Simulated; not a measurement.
# La4CuScO8, PBE +U: a self-consistent calculation at fixed positions

Program: an electronic-structure code (development build), plane waves with its own PAW datasets. The cell is a known structure type with other elements put in, at an estimated volume. It was generated, and needn't be a real material.

## Input

Lengths are in Å, energies in eV and positions fractional. Keys for the starting density, mixing and convergence are left out.

```yaml
crystal:
  lattice:
    - [-5.368269, 0.0, 0.0]
    - [0.0, -5.367554, 0.0]
    - [0.0, 2.683777, 6.722935]
  atoms:
    - { symbol: La, position: [0.0, 0.3622, 0.7244] }
    - { symbol: La, position: [0.0, 0.6378, 0.2756] }
    - { symbol: La, position: [0.5, 0.8622, 0.7244] }
    - { symbol: La, position: [0.5, 0.1378, 0.2756] }
    - { symbol: Cu, position: [0.0, 0.0, 0.0] }
    - { symbol: Sc, position: [0.5, 0.5, 0.0] }
    - { symbol: O, position: [0.752, 0.767, 0.0] }
    - { symbol: O, position: [0.248, 0.233, 0.0] }
    - { symbol: O, position: [0.752, 0.233, 0.0] }
    - { symbol: O, position: [0.248, 0.767, 0.0] }
    - { symbol: O, position: [0.0, 0.1808, 0.3616] }
    - { symbol: O, position: [0.0, 0.8192, 0.6384] }
    - { symbol: O, position: [0.5, 0.6808, 0.3616] }
    - { symbol: O, position: [0.5, 0.3192, 0.6384] }
kpoints:
  mp_grid: { grid: [4, 4, 3], shift: [0.0, 0.5, 0.5] }
magnetization:
  spin_polarized: false
scf:
  occupations: { method: fermi_dirac }
  lower_state_search: "off"
hamiltonian:
  pseudopotentials: { kind: paw }
  xc: pbe
  hubbard:
    projectors: atomic
    sites: [{ species: Cu, l: d, u: 7.56, j: 0.57 }]
basis:
  ecutwfc: 420
```

## Result

- Free energy: -38319.0252 eV per cell, -2737.0732 eV per atom (its zero depends on the PAW datasets)
- Energy extrapolated to zero smearing: -38318.9780 eV per cell
- Valence electrons: 122
- k-points at the start of the run: 18
- Spin: not polarised

Electrons near each atom are the smooth valence density's integral over a sphere (radii in Å: La 1.40, Cu 1.40, Sc 1.40, O 0.95). The spheres may overlap, only waves up to 11 Å⁻¹ are summed, and the values aren't ionic charges.

| Atom | Electrons |
|---|---|
| La 1 | 8.18 |
| La 2 | 8.18 |
| La 3 | 8.19 |
| La 4 | 8.19 |
| Cu 5 | 20.30 |
| Sc 6 | 10.64 |
| O 7 | 5.78 |
| O 8 | 5.78 |
| O 9 | 5.78 |
| O 10 | 5.78 |
| O 11 | 5.58 |
| O 12 | 5.58 |
| O 13 | 5.61 |
| O 14 | 5.61 |

Eigenvalues of the Hubbard occupation matrices (for one spin):

- Cu 5 3d: 0.91 0.98 0.99 0.99 0.99

Long-wave Fourier components of the smooth valence density, as its integral over the cell times exp(-iG·r), in electrons:

| h k l | d, Å | Re | Im |
|---|---|---|---|
| 0 0 1 | 6.723 | 30.0 | 0.00 |
| 1 0 0 | 5.368 | 8.74 | 0.00 |
| 0 1 0 | 4.985 | 10.8 | 0.00 |
| 0 1 -1 | 4.985 | 10.8 | 0.00 |
| 1 0 1 | 4.195 | 8.60 | 0.00 |
| 1 0 -1 | 4.195 | 8.60 | 0.00 |
| 1 1 0 | 3.653 | 17.7 | 0.00 |
| 1 1 -1 | 3.653 | 17.7 | 0.00 |
| 1 -1 0 | 3.653 | 17.7 | 0.00 |
| 1 -1 1 | 3.653 | 17.7 | 0.00 |
| 0 1 1 | 3.440 | 10.3 | 0.00 |
| 0 1 -2 | 3.440 | 10.3 | 0.00 |
| 0 0 2 | 3.361 | 20.2 | 0.00 |
| 1 1 1 | 2.897 | 16.4 | 0.00 |

This state isn't known to be the ground state.
